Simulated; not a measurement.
# MnSnRh, a composed functional: a self-consistent calculation at fixed positions

Program: an electronic-structure code (development build), plane waves with its own PAW datasets. The cell is a known structure type with other elements put in, at an estimated volume. It was generated, and needn't be a real material.

## Input

Lengths are in Å, energies in eV and positions fractional. Keys for the starting density, mixing and convergence are left out.

```yaml
crystal:
  lattice:
    - [0.0, 3.106657, 3.106657]
    - [3.106657, 0.0, 3.106657]
    - [3.106657, 3.106657, 0.0]
  atoms:
    - { symbol: Mn, position: [0.0, 0.0, 0.0] }
    - { symbol: Sn, position: [0.25, 0.25, 0.25] }
    - { symbol: Rh, position: [0.5, 0.5, 0.5] }
kpoints:
  mp_grid: { grid: [5, 5, 5], shift: [0.0, 0.0, 0.0] }
magnetization:
  spin_polarized: false
scf:
  occupations: { method: fermi_dirac }
  lower_state_search: "off"
hamiltonian:
  pseudopotentials: { kind: paw }
  xc:
    exchange: { pbe: { weight: 1.0, kappa: 1.268, mu: 0.201 } }
    correlation: { pbe: { weight: 1.0, beta: 0.0809 } }
basis:
  ecutwfc: 420
```

## Result

- Free energy: -16289.1611 eV per cell, -5429.7204 eV per atom (its zero depends on the PAW datasets)
- Energy extrapolated to zero smearing: -16289.0212 eV per cell
- Valence electrons: 46
- k-points at the start of the run: 10
- Spin: not polarised

Electrons near each atom are the smooth valence density's integral over a sphere (radii in Å: Mn 1.40, Sn 1.40, Rh 1.40). The spheres may overlap, only waves up to 11 Å⁻¹ are summed, and the values aren't ionic charges.

| Atom | Electrons |
|---|---|
| Mn 1 | 14.18 |
| Sn 2 | 12.50 |
| Rh 3 | 16.12 |

Long-wave Fourier components of the smooth valence density, as the integral over the cell of the density times exp(-iG·r), in electrons:

| h k l | d, Å | Re | Im |
|---|---|---|---|
| 1 1 1 | 3.587 | -0.77 | 9.30 |
| 0 0 1 | 3.587 | -0.77 | -9.30 |
| 0 1 0 | 3.587 | -0.77 | -9.30 |
| 1 0 0 | 3.587 | -0.77 | -9.30 |
| 0 1 1 | 3.107 | 13.1 | 0.00 |
| 1 0 1 | 3.107 | 13.1 | 0.00 |
| 1 1 0 | 3.107 | 13.1 | 0.00 |
| 1 1 2 | 2.197 | 21.7 | 0.00 |
| 1 2 1 | 2.197 | 21.7 | 0.00 |
| 1 -1 0 | 2.197 | 21.7 | 0.00 |
| 2 1 1 | 2.197 | 21.7 | 0.00 |
| 0 1 -1 | 2.197 | 21.7 | 0.00 |
| 1 0 -1 | 2.197 | 21.7 | 0.00 |
| 1 2 2 | 1.873 | 1.02 | -4.68 |

This state isn't known to be the ground state. Spin polarisation was switched off, and a magnetic state may lie much lower.
